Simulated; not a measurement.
# Ca4Si8, PBE: a self-consistent calculation at fixed positions

Program: an electronic-structure code (development build), plane waves with its own PAW datasets. The cell is strained, with displaced atoms. It was generated, and needn't be a real material.

## Input

Lengths are in Å, energies in eV and positions fractional. Keys for the starting density, mixing and convergence are left out.

```yaml
crystal:
  lattice:
    - [6.006051, 3.603127, 0.083337]
    - [-3.872953, 6.979215, -0.004822]
    - [0.057908, 0.029673, 5.19457]
  atoms:
    - { symbol: Ca, position: [0.000492, 0.003499, 0.000344] }
    - { symbol: Ca, position: [0.002862, 0.494547, 0.990928] }
    - { symbol: Ca, position: [0.495914, 0.238805, 0.989954] }
    - { symbol: Ca, position: [0.497711, 0.752233, 0.993229] }
    - { symbol: Si, position: [0.161426, 0.250442, 0.401619] }
    - { symbol: Si, position: [0.16643, 0.746898, 0.395118] }
    - { symbol: Si, position: [0.692974, 0.993137, 0.412912] }
    - { symbol: Si, position: [0.658535, 0.507451, 0.407305] }
    - { symbol: Si, position: [0.333615, 0.502053, 0.610488] }
    - { symbol: Si, position: [0.347132, 0.002108, 0.597899] }
    - { symbol: Si, position: [0.822777, 0.256191, 0.611088] }
    - { symbol: Si, position: [0.837453, 0.748654, 0.57897] }
kpoints:
  mp_grid: { grid: [3, 3, 4], shift: [0.5, 0.5, 0.0] }
magnetization:
  spin_polarized: false
scf:
  occupations: { method: fermi_dirac }
  lower_state_search: "off"
hamiltonian:
  pseudopotentials: { kind: paw }
  xc: pbe
basis:
  ecutwfc: 420
```

## Result

- Free energy: -12357.2775 eV per cell, -1029.7731 eV per atom (its zero depends on the PAW datasets)
- Energy extrapolated to zero smearing: -12357.2570 eV per cell
- Valence electrons: 72
- k-points at the start of the run: 19
- Spin: not polarised

Electrons near each atom are the smooth valence density's integral over a sphere (radii in Å: Ca 1.40, Si 1.40). The spheres may overlap, only waves up to 11 Å⁻¹ are summed, and the values aren't ionic charges.

| Atom | Electrons |
|---|---|
| Ca 1 | 8.40 |
| Ca 2 | 8.40 |
| Ca 3 | 8.40 |
| Ca 4 | 8.39 |
| Si 5 | 3.16 |
| Si 6 | 3.20 |
| Si 7 | 3.29 |
| Si 8 | 3.23 |
| Si 9 | 3.23 |
| Si 10 | 3.16 |
| Si 11 | 3.22 |
| Si 12 | 3.34 |

Long-wave Fourier components of the smooth valence density, as its integral over the cell times exp(-iG·r), in electrons:

| h k l | d, Å | Re | Im |
|---|---|---|---|
| 0 1 0 | 7.977 | 0.52 | -0.17 |
| 1 0 0 | 6.998 | 0.08 | -0.13 |
| 1 1 0 | 5.351 | -0.56 | 0.02 |
| 0 0 1 | 5.193 | 14.1 | 1.47 |
| 1 -1 0 | 5.175 | -0.28 | 0.85 |
| 0 1 -1 | 4.356 | -0.12 | -0.25 |
| 0 1 1 | 4.349 | 1.28 | -1.25 |
| 1 0 1 | 4.220 | -0.06 | -1.80 |
| 1 0 -1 | 4.123 | 0.01 | -0.02 |
| 0 2 0 | 3.989 | 0.04 | -0.67 |
| 1 1 1 | 3.760 | -0.56 | -0.94 |
| 1 -1 1 | 3.702 | -0.70 | -0.52 |
| 1 1 -1 | 3.695 | -0.29 | -0.16 |
| 1 -1 -1 | 3.631 | -0.88 | 1.37 |

This state isn't known to be the ground state.
